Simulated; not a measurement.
# SrVO3, B3LYP: a self-consistent calculation at fixed positions

Program: an electronic-structure code (development build), plane waves with its own PAW datasets. The cell matches entry 1512117 of the Crystallography Open Database, at 1.020 times its volume per atom.

## Input

Lengths are in Å, energies in eV and positions fractional. Keys for the starting density, mixing and convergence are left out.

```yaml
crystal:
  lattice:
    - [3.866773, 0.0, 0.0]
    - [0.0, 3.866773, 0.0]
    - [0.0, 0.0, 3.866773]
  atoms:
    - { symbol: Sr, position: [0.0, 0.0, 0.0], spin: 0.0 }
    - { symbol: V, position: [0.5, 0.5, 0.5], spin: 2.0 }
    - { symbol: O, position: [0.5, 0.0, 0.5], spin: 0.0 }
    - { symbol: O, position: [0.0, 0.5, 0.5], spin: 0.0 }
    - { symbol: O, position: [0.5, 0.5, 0.0], spin: 0.0 }
kpoints:
  mp_grid: { grid: [5, 5, 5], shift: [0, 0, 0] }
magnetization:
  spin_polarized: true
scf:
  occupations: { method: fermi_dirac }
hamiltonian:
  pseudopotentials: { kind: paw }
  xc: b3lyp
basis:
  ecutwfc: 420
```

## Result

- Free energy: -8188.4621 eV per cell, -1637.6924 eV per atom (its zero depends on the PAW datasets)
- Energy extrapolated to zero smearing: -8188.4613 eV per cell
- Valence electrons: 41
- k-points at the start of the run: 10
- Spin: collinear
- Total spin moment of the cell: about 1.0 μB

Electrons near each atom are the smooth valence density's integral over a sphere (radii in Å: Sr 1.40, V 1.40, O 0.95). The spheres may overlap, only waves up to 11 Å⁻¹ are summed, and the values aren't ionic charges. The spin moments are the program's own, from other spheres that don't overlap.

| Atom | Electrons | Spin moment, μB |
|---|---|---|
| Sr 1 | 8.06 | 0.00 |
| V 2 | 13.27 | 0.80 |
| O 3 | 5.78 | 0.01 |
| O 4 | 5.78 | 0.01 |
| O 5 | 5.78 | 0.01 |

Long-wave Fourier components of the smooth valence density, as its integral over the cell times exp(-iG·r), in electrons:

| h k l | d, Å | Re | Im |
|---|---|---|---|
| 0 0 1 | 3.867 | -8.61 | 0.00 |
| 0 1 0 | 3.867 | -8.61 | 0.00 |
| 1 0 0 | 3.867 | -8.61 | 0.00 |
| 0 1 1 | 2.734 | 7.48 | 0.00 |
| 0 1 -1 | 2.734 | 7.37 | 0.00 |
| 1 0 1 | 2.734 | 7.37 | 0.00 |
| 1 0 -1 | 2.734 | 7.48 | 0.00 |
| 1 1 0 | 2.734 | 7.48 | 0.00 |
| 1 -1 0 | 2.734 | 7.37 | 0.00 |
| 1 1 1 | 2.232 | 7.17 | 0.00 |
| 1 1 -1 | 2.232 | 7.17 | 0.00 |
| 1 -1 1 | 2.232 | 7.27 | 0.00 |
| 1 -1 -1 | 2.232 | 7.17 | 0.00 |
| 0 0 2 | 1.933 | 16.2 | 0.00 |

This state isn't known to be the ground state. A hybrid can settle in a wrong state on a partly filled d or f shell, so these values are doubtful.
